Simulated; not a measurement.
# La3Pd9, BLYP: a self-consistent calculation at fixed positions

Program: an electronic-structure code (development build), plane waves with its own PAW datasets. The cell is a slab in vacuum. It was generated, and needn't be a real material.

## Input

Lengths are in Å, energies in eV and positions fractional. Keys for the starting density, mixing and convergence are left out.

```yaml
crystal:
  lattice:
    - [4.297455, 0.0, 0.0]
    - [-0.0693, 4.218969, 0.0]
    - [0.0, 0.0, 27.63662086]
  atoms:
    - { symbol: La, position: [0.009342, 0.990706, 0.38542993] }
    - { symbol: La, position: [0.967534, 0.97653, 0.54155844] }
    - { symbol: La, position: [0.964637, 0.942473, 0.68896732] }
    - { symbol: Pd, position: [0.998036, 0.495176, 0.30796622] }
    - { symbol: Pd, position: [0.009466, 0.490577, 0.46141576] }
    - { symbol: Pd, position: [0.981728, 0.493081, 0.61900721] }
    - { symbol: Pd, position: [0.51684, 0.985009, 0.30756293] }
    - { symbol: Pd, position: [0.491553, 0.0037, 0.46200972] }
    - { symbol: Pd, position: [0.486348, 0.958381, 0.62017844] }
    - { symbol: Pd, position: [0.508592, 0.488186, 0.38883555] }
    - { symbol: Pd, position: [0.460685, 0.475961, 0.53592547] }
    - { symbol: Pd, position: [0.461917, 0.446357, 0.69243707] }
kpoints:
  mp_grid: { grid: [4, 4, 1], shift: [0.5, 0.0, 0.0] }
magnetization:
  spin_polarized: false
scf:
  occupations: { method: gaussian, width: 0.0146 }
  lower_state_search: "off"
hamiltonian:
  pseudopotentials: { kind: paw }
  xc: blyp
efield:
  axis: 3
  dipole_correction: true
basis:
  ecutwfc: 420
```

## Result

- Free energy: -81702.5598 eV per cell, -6808.5466 eV per atom (its zero depends on the PAW datasets)
- Energy extrapolated to zero smearing: -81702.5586 eV per cell
- Valence electrons: 195
- k-points at the start of the run: 8
- Spin: not polarised

Electrons near each atom are the smooth valence density's integral over a sphere (radii in Å: La 1.40, Pd 1.40). The spheres may overlap, only waves up to 11 Å⁻¹ are summed, and the values aren't ionic charges.

| Atom | Electrons |
|---|---|
| La 1 | 8.36 |
| La 2 | 8.34 |
| La 3 | 8.35 |
| Pd 4 | 17.09 |
| Pd 5 | 17.30 |
| Pd 6 | 17.34 |
| Pd 7 | 17.08 |
| Pd 8 | 17.29 |
| Pd 9 | 17.32 |
| Pd 10 | 17.27 |
| Pd 11 | 17.26 |
| Pd 12 | 17.28 |

Long-wave Fourier components of the smooth valence density, as its integral over the cell times exp(-iG·r), in electrons:

| h k l | d, Å | Re | Im |
|---|---|---|---|
| 0 0 1 | 27.637 | -134 | -2.63 |
| 0 0 2 | 13.818 | 15.8 | 0.44 |
| 0 0 3 | 9.212 | 44.0 | 2.57 |
| 0 0 4 | 6.909 | -17.0 | 2.36 |
| 0 0 5 | 5.527 | -25.8 | -15.6 |
| 0 0 6 | 4.606 | 21.0 | 25.0 |
| 1 0 0 | 4.297 | -23.7 | -3.38 |
| 1 0 1 | 4.246 | 19.9 | -0.96 |
| 1 0 -1 | 4.246 | 12.8 | 7.37 |
| 0 1 0 | 4.219 | -24.2 | -1.65 |
| 0 1 1 | 4.171 | 17.7 | -2.83 |
| 0 1 -1 | 4.171 | 16.3 | 5.15 |
| 1 0 2 | 4.103 | -5.05 | -2.61 |
| 1 0 -2 | 4.103 | 0.03 | -3.35 |

This state isn't known to be the ground state.
